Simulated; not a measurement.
# Zr3Al7Ag2, r2SCAN: a self-consistent calculation at fixed positions

Program: an electronic-structure code (development build), plane waves with its own PAW datasets. The cell is a known structure type with other elements put in, then strained and with its atoms displaced. It was generated, and needn't be a real material.

## Input

Lengths are in Å, energies in eV and positions fractional. Keys for the starting density, mixing and convergence are left out.

```yaml
crystal:
  lattice:
    - [2.648884, 4.59535, -0.010501]
    - [-2.682723, 4.614887, -0.017194]
    - [0.021925, -3.095511, 8.415071]
  atoms:
    - { symbol: Zr, position: [0.160165, 0.124289, 0.40103] }
    - { symbol: Zr, position: [0.836864, 0.890711, 0.574591] }
    - { symbol: Al, position: [0.575774, 0.556974, 0.243551] }
    - { symbol: Al, position: [0.048225, 0.61264, 0.23015] }
    - { symbol: Al, position: [0.538135, 0.170726, 0.266577] }
    - { symbol: Al, position: [0.893652, 0.421706, 0.775708] }
    - { symbol: Al, position: [0.457746, 0.455498, 0.771773] }
    - { symbol: Al, position: [0.358287, 0.934931, 0.749597] }
    - { symbol: Al, position: [0.494876, 0.53184, 0.471098] }
    - { symbol: Zr, position: [0.964461, 0.953211, 0.991762] }
    - { symbol: Ag, position: [0.344373, 0.295113, 0.990312] }
    - { symbol: Ag, position: [0.695829, 0.643142, 0.999458] }
kpoints:
  mp_grid: { grid: [4, 4, 2], shift: [0.0, 0.5, 0.5] }
magnetization:
  spin_polarized: false
scf:
  occupations: { method: fermi_dirac }
  lower_state_search: "off"
hamiltonian:
  pseudopotentials: { kind: paw }
  xc: r2scan
basis:
  ecutwfc: 500
```

## Result

- Free energy: -31574.7706 eV per cell, -2631.2309 eV per atom (its zero depends on the PAW datasets)
- Energy extrapolated to zero smearing: -31574.6919 eV per cell
- Valence electrons: 95
- k-points at the start of the run: 16
- Spin: not polarised

Electrons near each atom are the smooth valence density's integral over a sphere (radii in Å: Zr 1.40, Al 1.40, Ag 1.40). The spheres may overlap, only waves up to 11 Å⁻¹ are summed, and the values aren't ionic charges.

| Atom | Electrons |
|---|---|
| Zr 1 | 10.00 |
| Zr 2 | 9.93 |
| Al 3 | 2.61 |
| Al 4 | 2.53 |
| Al 5 | 2.68 |
| Al 6 | 2.68 |
| Al 7 | 2.59 |
| Al 8 | 2.44 |
| Al 9 | 2.52 |
| Zr 10 | 9.91 |
| Ag 11 | 18.54 |
| Ag 12 | 18.70 |

Long-wave Fourier components of the smooth valence density, as its integral over the cell times exp(-iG·r), in electrons:

| h k l | d, Å | Re | Im |
|---|---|---|---|
| 0 0 1 | 8.406 | 26.5 | -0.19 |
| 0 1 0 | 4.549 | 1.98 | -0.99 |
| 1 1 -1 | 4.535 | -3.86 | 1.88 |
| 1 0 0 | 4.524 | -0.83 | 3.65 |
| 0 1 -1 | 4.353 | -11.5 | -0.69 |
| 1 0 -1 | 4.322 | -5.90 | 3.41 |
| 1 1 0 | 4.317 | -12.2 | 2.38 |
| 0 0 2 | 4.203 | 39.0 | 5.14 |
| 1 1 -2 | 3.729 | -22.1 | 5.27 |
| 0 1 1 | 3.722 | -18.8 | -0.29 |
| 1 0 1 | 3.714 | -16.1 | 2.45 |
| 0 1 -2 | 3.419 | -10.0 | 1.02 |
| 1 0 -2 | 3.400 | -12.8 | 5.11 |
| 1 1 1 | 3.390 | -14.6 | 1.93 |

This state isn't known to be the ground state.
